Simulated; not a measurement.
# Sm2O2Cl2, PBE: a self-consistent calculation at fixed positions

Program: an electronic-structure code (development build), plane waves with its own PAW datasets. The cell is strained, with displaced atoms. It was generated, and needn't be a real material.

## Input

Lengths are in Å, energies in eV and positions fractional. Keys for the starting density, mixing and convergence are left out.

```yaml
crystal:
  lattice:
    - [4.140303, -0.024498, 0.049289]
    - [-0.024498, 4.082363, 0.006224]
    - [0.083192, 0.010505, 6.802157]
  atoms:
    - { symbol: Sm, position: [0.007674, 0.51351, 0.17033] }
    - { symbol: Sm, position: [0.488542, 0.993419, 0.822953] }
    - { symbol: O, position: [0.997863, 0.003379, 0.993714] }
    - { symbol: O, position: [0.491973, 0.498182, 0.010155] }
    - { symbol: Cl, position: [0.011322, 0.489534, 0.620783] }
    - { symbol: Cl, position: [0.4908, 0.985555, 0.365198] }
kpoints:
  mp_grid: { grid: [4, 5, 3], shift: [0.5, 0.5, 0.5] }
magnetization:
  spin_polarized: false
scf:
  occupations: { method: fermi_dirac }
  lower_state_search: "off"
hamiltonian:
  pseudopotentials: { kind: paw }
  xc: pbe
basis:
  ecutwfc: 420
```

## Result

- Free energy: -19786.1498 eV per cell, -3297.6916 eV per atom (its zero depends on the PAW datasets)
- Energy extrapolated to zero smearing: -19785.4014 eV per cell
- Valence electrons: 58
- k-points at the start of the run: 30
- Spin: not polarised

Electrons near each atom are the smooth valence density's integral over a sphere (radii in Å: Sm 1.40, O 0.95, Cl 1.28). The spheres may overlap, only waves up to 11 Å⁻¹ are summed, and the values aren't ionic charges.

| Atom | Electrons |
|---|---|
| Sm 1 | 13.64 |
| Sm 2 | 13.60 |
| O 3 | 5.65 |
| O 4 | 5.65 |
| Cl 5 | 6.22 |
| Cl 6 | 6.22 |

Long-wave Fourier components of the smooth valence density, as its integral over the cell times exp(-iG·r), in electrons:

| h k l | d, Å | Re | Im |
|---|---|---|---|
| 0 0 1 | 6.801 | 15.6 | -0.27 |
| 1 0 0 | 4.139 | 0.01 | -2.17 |
| 0 1 0 | 4.082 | 0.03 | 1.34 |
| 1 0 1 | 3.574 | 0.35 | -11.3 |
| 0 1 1 | 3.505 | 0.79 | 12.2 |
| 1 0 -1 | 3.498 | -0.10 | 10.4 |
| 0 1 -1 | 3.495 | -0.94 | -11.4 |
| 0 0 2 | 3.400 | -1.56 | -0.72 |
| 1 -1 0 | 2.924 | -14.7 | 0.34 |
| 1 1 0 | 2.889 | -14.3 | -0.08 |
| 1 -1 1 | 2.701 | 5.15 | -0.35 |
| 1 1 1 | 2.678 | 6.74 | 0.49 |
| 1 -1 -1 | 2.672 | 5.55 | -0.23 |
| 1 0 2 | 2.659 | 1.11 | -17.0 |

This state isn't known to be the ground state.
